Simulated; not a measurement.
# ClC, PBE: a self-consistent calculation at fixed positions

Program: an electronic-structure code (development build), plane waves with its own PAW datasets. The cell is a known structure type with other elements put in, then strained and with its atoms displaced. It was generated, and needn't be a real material.

## Input

Lengths are in Å, energies in eV and positions fractional. Keys for the starting density, mixing and convergence are left out.

```yaml
crystal:
  lattice:
    - [3.834553, 0.005454, 0.077802]
    - [0.005454, 3.672237, -0.04844]
    - [0.077802, -0.04844, 3.808519]
  atoms:
    - { symbol: Cl, position: [0.062249, 0.03025, 0.891693] }
    - { symbol: C, position: [0.43017, 0.567722, 0.468743] }
kpoints:
  mp_grid: { grid: [5, 5, 5], shift: [0.0, 0.5, 0.5] }
magnetization:
  spin_polarized: false
scf:
  occupations: { method: cold, width: 0.0383 }
  lower_state_search: "off"
hamiltonian:
  pseudopotentials: { kind: paw }
  xc: pbe
basis:
  ecutwfc: 420
```

## Result

- Free energy: -1323.2448 eV per cell, -661.6224 eV per atom (its zero depends on the PAW datasets)
- Energy extrapolated to zero smearing: -1323.2448 eV per cell
- Valence electrons: 11
- k-points at the start of the run: 63
- Spin: not polarised

Electrons near each atom are the smooth valence density's integral over a sphere (radii in Å: Cl 1.28, C 1.06). The spheres may overlap, only waves up to 11 Å⁻¹ are summed, and the values aren't ionic charges.

| Atom | Electrons |
|---|---|
| Cl 1 | 5.92 |
| C 2 | 2.75 |

Long-wave Fourier components of the smooth valence density, as its integral over the cell times exp(-iG·r), in electrons:

| h k l | d, Å | Re | Im |
|---|---|---|---|
| 1 0 0 | 3.832 | 1.89 | -2.82 |
| 0 0 1 | 3.805 | 1.00 | 2.35 |
| 0 1 0 | 3.671 | 2.03 | 0.20 |
| 1 0 1 | 2.757 | 4.22 | 1.87 |
| 0 1 -1 | 2.677 | 3.22 | -3.18 |
| 1 1 0 | 2.656 | 4.00 | -1.51 |
| 1 0 -1 | 2.647 | 2.98 | -2.07 |
| 1 -1 0 | 2.646 | 3.84 | 0.70 |
| 0 1 1 | 2.608 | 4.04 | 0.93 |
| 1 -1 1 | 2.222 | 1.03 | -0.22 |
| 1 1 1 | 2.188 | 0.60 | -0.06 |
| 1 1 -1 | 2.168 | -0.65 | -1.42 |
| 1 -1 -1 | 2.126 | 0.13 | -1.98 |
| 2 0 0 | 1.916 | 1.35 | -0.17 |

This state isn't known to be the ground state.
